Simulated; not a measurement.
# Cl4Ni, PBE: a self-consistent calculation at fixed positions

Program: an electronic-structure code (development build), plane waves with its own PAW datasets. The cell is a known structure type with other elements put in, then strained and with its atoms displaced. It was generated, and needn't be a real material.

## Input

Lengths are in Å, energies in eV and positions fractional. Keys for the starting density, mixing and convergence are left out.

```yaml
crystal:
  lattice:
    - [4.087504, 4.216626, -0.021496]
    - [3.993125, -4.126747, 0.011455]
    - [0.004508, 0.014089, -3.552052]
  atoms:
    - { symbol: Cl, position: [0.187906, 0.816805, 0.482933] }
    - { symbol: Cl, position: [0.788625, 0.194905, 0.488797] }
    - { symbol: Ni, position: [0.001129, 0.023596, 0.980084] }
    - { symbol: Cl, position: [0.289429, 0.307125, 0.025627] }
    - { symbol: Cl, position: [0.688275, 0.744692, 0.978927] }
kpoints:
  mp_grid: { grid: [3, 3, 5], shift: [0.0, 0.5, 0.0] }
magnetization:
  spin_polarized: false
scf:
  occupations: { method: fermi_dirac }
  lower_state_search: "off"
hamiltonian:
  pseudopotentials: { kind: paw }
  xc: pbe
basis:
  ecutwfc: 420
```

## Result

- Free energy: -10158.6039 eV per cell, -2031.7208 eV per atom (its zero depends on the PAW datasets)
- Energy extrapolated to zero smearing: -10158.5078 eV per cell
- Valence electrons: 46
- k-points at the start of the run: 23
- Spin: not polarised

Electrons near each atom are the smooth valence density's integral over a sphere (radii in Å: Cl 1.28, Ni 1.38). The spheres may overlap, only waves up to 11 Å⁻¹ are summed, and the values aren't ionic charges.

| Atom | Electrons |
|---|---|
| Cl 1 | 6.05 |
| Cl 2 | 6.06 |
| Ni 3 | 17.36 |
| Cl 4 | 6.04 |
| Cl 5 | 6.01 |

Long-wave Fourier components of the smooth valence density, as its integral over the cell times exp(-iG·r), in electrons:

| h k l | d, Å | Re | Im |
|---|---|---|---|
| 1 0 0 | 5.870 | 16.3 | -0.10 |
| 0 1 0 | 5.739 | 18.2 | -2.20 |
| 1 -1 0 | 4.171 | 17.0 | 3.52 |
| 1 1 0 | 4.040 | 15.7 | -1.22 |
| 0 0 1 | 3.552 | 14.1 | 0.94 |
| 1 0 1 | 3.049 | 8.03 | 1.03 |
| 1 0 -1 | 3.029 | 10.1 | -1.84 |
| 0 1 -1 | 3.025 | 9.96 | -3.25 |
| 0 1 1 | 3.015 | 8.73 | -0.06 |
| 2 0 0 | 2.935 | 2.72 | -1.70 |
| 0 2 0 | 2.870 | 2.41 | -1.57 |
| 1 -1 1 | 2.715 | 22.1 | 5.46 |
| 1 -1 -1 | 2.694 | 22.8 | 1.70 |
| 1 1 1 | 2.671 | 2.48 | -0.59 |

This state isn't known to be the ground state.
